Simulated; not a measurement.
# P4Bi8, a composed functional: a self-consistent calculation at fixed positions

Program: an electronic-structure code (development build), plane waves with its own PAW datasets. The cell is a known structure type with other elements put in, then strained and with its atoms displaced. It was generated, and needn't be a real material.

## Input

Lengths are in Å, energies in eV and positions fractional. Keys for the starting density, mixing and convergence are left out.

```yaml
crystal:
  lattice:
    - [6.557021, 0.036413, 0.029171]
    - [0.036413, 6.629532, 0.022187]
    - [0.029171, 0.022187, 6.506211]
  atoms:
    - { symbol: P, position: [0.98748, 0.001804, 0.022993] }
    - { symbol: P, position: [0.521905, 0.002412, 0.485694] }
    - { symbol: P, position: [0.550204, 0.520516, 0.98107] }
    - { symbol: P, position: [0.004425, 0.481875, 0.463634] }
    - { symbol: Bi, position: [0.344896, 0.376148, 0.413224] }
    - { symbol: Bi, position: [0.126815, 0.600264, 0.848273] }
    - { symbol: Bi, position: [0.802628, 0.116111, 0.58805] }
    - { symbol: Bi, position: [0.555026, 0.868, 0.111638] }
    - { symbol: Bi, position: [0.579974, 0.615897, 0.627108] }
    - { symbol: Bi, position: [0.848321, 0.347861, 0.108424] }
    - { symbol: Bi, position: [0.110556, 0.908772, 0.299838] }
    - { symbol: Bi, position: [0.385161, 0.098908, 0.875337] }
kpoints:
  mp_grid: { grid: [3, 3, 3], shift: [0.0, 0.0, 0.5] }
magnetization:
  spin_polarized: false
scf:
  occupations: { method: fermi_dirac }
  lower_state_search: "off"
hamiltonian:
  pseudopotentials: { kind: paw }
  xc: { exchange: { rpbe: 0.32, pbe: 0.68 }, correlation: pbe }
basis:
  ecutwfc: 420
```

## Result

- Free energy: -102223.8936 eV per cell, -8518.6578 eV per atom (its zero depends on the PAW datasets)
- Energy extrapolated to zero smearing: -102223.7838 eV per cell
- Valence electrons: 140
- k-points at the start of the run: 14
- Spin: not polarised

Electrons near each atom are the smooth valence density's integral over a sphere (radii in Å: P 1.39, Bi 1.40). The spheres may overlap, only waves up to 11 Å⁻¹ are summed, and the values aren't ionic charges.

| Atom | Electrons |
|---|---|
| P 1 | 5.15 |
| P 2 | 5.15 |
| P 3 | 4.89 |
| P 4 | 4.63 |
| Bi 5 | 13.12 |
| Bi 6 | 12.84 |
| Bi 7 | 13.22 |
| Bi 8 | 13.25 |
| Bi 9 | 13.10 |
| Bi 10 | 13.07 |
| Bi 11 | 13.28 |
| Bi 12 | 13.10 |

Long-wave Fourier components of the smooth valence density, as its integral over the cell times exp(-iG·r), in electrons:

| h k l | d, Å | Re | Im |
|---|---|---|---|
| 0 1 0 | 6.629 | 3.05 | -3.05 |
| 1 0 0 | 6.556 | -9.46 | -1.38 |
| 0 0 1 | 6.506 | 1.52 | -1.13 |
| 1 1 0 | 4.688 | 3.41 | -2.17 |
| 0 1 1 | 4.659 | 3.49 | -3.37 |
| 1 0 1 | 4.639 | 1.02 | -9.70 |
| 1 -1 0 | 4.636 | -8.11 | 6.11 |
| 0 1 -1 | 4.628 | 5.53 | 13.6 |
| 1 0 -1 | 4.598 | 3.36 | 6.42 |
| 1 1 1 | 3.823 | -20.4 | -17.6 |
| 1 1 -1 | 3.783 | -4.82 | -7.06 |
| 1 -1 1 | 3.779 | -22.3 | -10.7 |
| 1 -1 -1 | 3.773 | -16.8 | -4.74 |
| 0 2 0 | 3.315 | 16.1 | -0.43 |

This state isn't known to be the ground state.
